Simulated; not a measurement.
# Cr2Sn2Si4Ta4Rh4, a composed functional: a self-consistent calculation at fixed positions

Program: an electronic-structure code (development build), plane waves with its own PAW datasets. The cell is a stack of two films. It was generated, and needn't be a real material.

## Input

Lengths are in Å, energies in eV and positions fractional. Keys for the starting density, mixing and convergence are left out.

```yaml
crystal:
  lattice:
    - [6.097434, 0.055508, 0.218703]
    - [0.032959, 3.634556, -0.005855]
    - [0.411775, -0.018566, 11.924142]
  atoms:
    - { symbol: Cr, position: [0.260258, 0.479585, 0.209664] }
    - { symbol: Cr, position: [0.772755, 0.485946, 0.206795] }
    - { symbol: Sn, position: [0.504186, 0.983459, 0.130306] }
    - { symbol: Sn, position: [0.015807, 0.499064, 0.044056] }
    - { symbol: Si, position: [0.134339, 0.865371, 0.776562] }
    - { symbol: Si, position: [0.072749, 0.346567, 0.447202] }
    - { symbol: Si, position: [0.652776, 0.834587, 0.925211] }
    - { symbol: Si, position: [0.560637, 0.360063, 0.595774] }
    - { symbol: Ta, position: [0.374685, 0.875076, 0.480084] }
    - { symbol: Ta, position: [0.822047, 0.356567, 0.80753] }
    - { symbol: Ta, position: [0.88171, 0.850147, 0.580453] }
    - { symbol: Ta, position: [0.321353, 0.384624, 0.896269] }
    - { symbol: Rh, position: [0.504229, 0.870342, 0.729471] }
    - { symbol: Rh, position: [0.711128, 0.382088, 0.405486] }
    - { symbol: Rh, position: [0.008818, 0.867946, 0.32018] }
    - { symbol: Rh, position: [0.212123, 0.354028, 0.635948] }
kpoints:
  mp_grid: { grid: [3, 5, 2], shift: [0.5, 0.5, 0.0] }
magnetization:
  spin_polarized: false
scf:
  occupations: { method: gaussian, width: 0.0378 }
  lower_state_search: "off"
hamiltonian:
  pseudopotentials: { kind: paw }
  xc:
    exchange: { pbe: { weight: 1.0, kappa: 1.271, mu: 0.2515 } }
    correlation: lda
basis:
  ecutwfc: 420
```

## Result

- Free energy: -87922.6139 eV per cell, -5495.1634 eV per atom (its zero depends on the PAW datasets)
- Energy extrapolated to zero smearing: -87922.6092 eV per cell
- Valence electrons: 192
- k-points at the start of the run: 16
- Spin: not polarised

Electrons near each atom are the smooth valence density's integral over a sphere (radii in Å: Cr 1.40, Sn 1.40, Si 1.40, Ta 1.40, Rh 1.40). The spheres may overlap, only waves up to 11 Å⁻¹ are summed, and the values aren't ionic charges.

| Atom | Electrons |
|---|---|
| Cr 1 | 13.50 |
| Cr 2 | 13.62 |
| Sn 3 | 12.59 |
| Sn 4 | 12.66 |
| Si 5 | 4.06 |
| Si 6 | 4.22 |
| Si 7 | 3.81 |
| Si 8 | 4.48 |
| Ta 9 | 11.25 |
| Ta 10 | 11.32 |
| Ta 11 | 11.24 |
| Ta 12 | 11.29 |
| Rh 13 | 16.78 |
| Rh 14 | 16.61 |
| Rh 15 | 16.53 |
| Rh 16 | 16.89 |

Long-wave Fourier components of the smooth valence density, as its integral over the cell times exp(-iG·r), in electrons:

| h k l | d, Å | Re | Im |
|---|---|---|---|
| 0 0 1 | 11.902 | -16.0 | -5.34 |
| 1 0 0 | 6.085 | 1.38 | -1.73 |
| 0 0 2 | 5.951 | -19.6 | -10.4 |
| 1 0 1 | 5.580 | 7.03 | -17.8 |
| 1 0 -1 | 5.270 | -12.8 | 9.90 |
| 1 0 2 | 4.413 | -11.1 | 3.37 |
| 1 0 -2 | 4.112 | 18.1 | -9.02 |
| 0 0 3 | 3.967 | -6.38 | -2.67 |
| 0 1 0 | 3.634 | -21.6 | -0.88 |
| 0 1 -1 | 3.480 | -18.8 | -15.8 |
| 0 1 1 | 3.472 | -7.99 | 5.42 |
| 1 0 3 | 3.436 | 39.6 | 10.0 |
| 1 0 -3 | 3.221 | 5.03 | -22.2 |
| 1 1 0 | 3.146 | -18.6 | -1.37 |

This state isn't known to be the ground state.
